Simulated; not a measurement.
# S8Rb2Nd4Pt2, r2SCAN: a self-consistent calculation at fixed positions

Program: an electronic-structure code (development build), plane waves with its own PAW datasets. The cell is a known structure type with other elements put in, at an estimated volume. It was generated, and needn't be a real material.

## Input

Lengths are in Å, energies in eV and positions fractional. Keys for the starting density, mixing and convergence are left out.

```yaml
crystal:
  lattice:
    - [4.08146, 0.0, 0.0]
    - [2.04073, -6.986004, 0.0]
    - [0.0, 0.0, -13.982021]
  atoms:
    - { symbol: S, position: [0.0, 0.0, 0.0] }
    - { symbol: S, position: [0.0, 0.0, 0.5] }
    - { symbol: Rb, position: [0.10667, 0.78666, 0.75] }
    - { symbol: Rb, position: [0.89333, 0.21334, 0.25] }
    - { symbol: Nd, position: [0.3658, 0.2684, 0.93859] }
    - { symbol: Nd, position: [0.6342, 0.7316, 0.43859] }
    - { symbol: Nd, position: [0.6342, 0.7316, 0.06141] }
    - { symbol: Nd, position: [0.3658, 0.2684, 0.56141] }
    - { symbol: S, position: [0.26115, 0.4777, 0.38859] }
    - { symbol: S, position: [0.73885, 0.5223, 0.88859] }
    - { symbol: S, position: [0.73885, 0.5223, 0.61141] }
    - { symbol: S, position: [0.26115, 0.4777, 0.11141] }
    - { symbol: S, position: [0.4255, 0.149, 0.75] }
    - { symbol: S, position: [0.5745, 0.851, 0.25] }
    - { symbol: Pt, position: [0.83517, 0.32966, 0.75] }
    - { symbol: Pt, position: [0.16483, 0.67034, 0.25] }
kpoints:
  mp_grid: { grid: [5, 3, 2], shift: [0.0, 0.0, 0.0] }
magnetization:
  spin_polarized: false
scf:
  occupations: { method: fermi_dirac }
  lower_state_search: standard
hamiltonian:
  pseudopotentials: { kind: paw }
  xc: r2scan
total_charge: -2
basis:
  ecutwfc: 500
```

## Result

- Free energy: -68255.1904 eV per cell, -4265.9494 eV per atom (its zero depends on the PAW datasets)
- Energy extrapolated to zero smearing: -68254.4943 eV per cell
- Valence electrons: 160
- k-points at the start of the run: 16
- Spin: not polarised

Electrons near each atom are the smooth valence density's integral over a sphere (radii in Å: S 1.32, Rb 1.40, Nd 1.40, Pt 1.40). The spheres may overlap, only waves up to 11 Å⁻¹ are summed, and the values aren't ionic charges.

| Atom | Electrons |
|---|---|
| S 1 | 5.41 |
| S 2 | 5.41 |
| Rb 3 | 7.50 |
| Rb 4 | 7.50 |
| Nd 5 | 11.58 |
| Nd 6 | 11.58 |
| Nd 7 | 11.58 |
| Nd 8 | 11.58 |
| S 9 | 5.56 |
| S 10 | 5.56 |
| S 11 | 5.56 |
| S 12 | 5.56 |
| S 13 | 5.59 |
| S 14 | 5.59 |
| Pt 15 | 17.27 |
| Pt 16 | 17.27 |

Long-wave Fourier components of the smooth valence density, as its integral over the cell times exp(-iG·r), in electrons:

| h k l | d, Å | Re | Im |
|---|---|---|---|
| 0 0 2 | 6.991 | -10.2 | 0.00 |
| 0 1 0 | 6.986 | -21.7 | 0.00 |
| 0 1 1 | 6.249 | 37.2 | 0.00 |
| 0 1 -1 | 6.249 | -37.2 | 0.00 |
| 0 1 2 | 4.942 | 8.50 | 0.00 |
| 0 1 -2 | 4.942 | 8.50 | 0.00 |
| 1 0 0 | 3.918 | -0.80 | 0.00 |
| 1 1 0 | 3.918 | -0.80 | 0.00 |
| 0 1 3 | 3.877 | 10.7 | 0.00 |
| 0 1 -3 | 3.877 | -10.7 | 0.00 |
| 1 0 1 | 3.772 | -12.4 | 0.00 |
| 1 0 -1 | 3.772 | 12.4 | 0.00 |
| 1 1 1 | 3.772 | 12.4 | 0.00 |
| 1 1 -1 | 3.772 | -12.4 | 0.00 |

This state isn't known to be the ground state.
